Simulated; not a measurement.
# F8Cr2Au2, PBE with spin-orbit coupling: a self-consistent calculation at fixed positions

Program: an electronic-structure code (development build), plane waves with its own PAW datasets. The cell is a known structure type with other elements put in, at an estimated volume. It was generated, and needn't be a real material.

## Input

Lengths are in Å, energies in eV and positions fractional. Keys for the starting density, mixing and convergence are left out.

```yaml
crystal:
  lattice:
    - [5.027358, 3.063804, 0.0]
    - [5.027358, -3.063804, 0.0]
    - [0.172263, 0.0, -4.957629]
  atoms:
    - { symbol: F, position: [0.1249, 0.1249, 0.218] }
    - { symbol: F, position: [0.8751, 0.8751, 0.782] }
    - { symbol: Cr, position: [0.253, 0.253, 0.495] }
    - { symbol: Cr, position: [0.747, 0.747, 0.505] }
    - { symbol: F, position: [0.3786, 0.918, 0.7067] }
    - { symbol: F, position: [0.082, 0.6214, 0.2933] }
    - { symbol: F, position: [0.6214, 0.082, 0.2933] }
    - { symbol: F, position: [0.918, 0.3786, 0.7067] }
    - { symbol: F, position: [0.4104, 0.4104, 0.755] }
    - { symbol: F, position: [0.5896, 0.5896, 0.245] }
    - { symbol: Au, position: [0.7737, 0.2263, 0.0] }
    - { symbol: Au, position: [0.2263, 0.7737, 0.0] }
kpoints:
  mp_grid: { grid: [4, 4, 4], shift: [0.0, 0.0, 0.5] }
magnetization:
  noncollinear: true
  spin_orbit: true
scf:
  occupations: { method: fermi_dirac, width: 0.0109 }
hamiltonian:
  pseudopotentials: { kind: paw_fr }
  xc: pbe
basis:
  ecutwfc: 420
```

## Result

- Free energy: -39587.2436 eV per cell, -3298.9370 eV per atom (its zero depends on the PAW datasets)
- Energy extrapolated to zero smearing: -39587.2401 eV per cell
- Valence electrons: 122
- k-points at the start of the run: 20
- Spin: spinor wavefunctions, with every site's spin moment under 0.01 μB

Electrons near each atom are the smooth valence density's integral over a sphere (radii in Å: F 0.96, Cr 1.40, Au 1.40). The spheres may overlap, only waves up to 11 Å⁻¹ are summed, and the values aren't ionic charges.

| Atom | Electrons |
|---|---|
| F 1 | 6.74 |
| F 2 | 6.74 |
| Cr 3 | 13.44 |
| Cr 4 | 13.44 |
| F 5 | 6.73 |
| F 6 | 6.73 |
| F 7 | 6.73 |
| F 8 | 6.73 |
| F 9 | 6.68 |
| F 10 | 6.68 |
| Au 11 | 17.96 |
| Au 12 | 17.96 |

Long-wave Fourier components of the smooth valence density, as its integral over the cell times exp(-iG·r), in electrons:

| h k l | d, Å | Re | Im |
|---|---|---|---|
| 0 1 0 | 5.232 | 4.35 | 0.00 |
| 1 0 0 | 5.232 | 4.35 | 0.00 |
| 1 1 0 | 5.024 | 6.20 | 0.00 |
| 0 0 1 | 4.958 | 4.04 | 0.00 |
| 0 1 1 | 3.631 | 5.07 | 0.00 |
| 1 0 1 | 3.631 | 5.07 | 0.00 |
| 1 1 1 | 3.592 | 48.4 | 0.00 |
| 0 1 -1 | 3.567 | 5.49 | 0.00 |
| 1 0 -1 | 3.567 | 5.49 | 0.00 |
| 1 1 -1 | 3.469 | 48.8 | 0.00 |
| 1 -1 0 | 3.064 | -3.21 | 0.00 |
| 1 2 0 | 2.939 | -4.38 | 0.00 |
| 2 1 0 | 2.939 | -4.38 | 0.00 |
| 0 2 0 | 2.616 | -26.6 | 0.00 |

A later search on this cell and these settings reached a state 301 meV per atom lower, so the state above isn't the ground state.
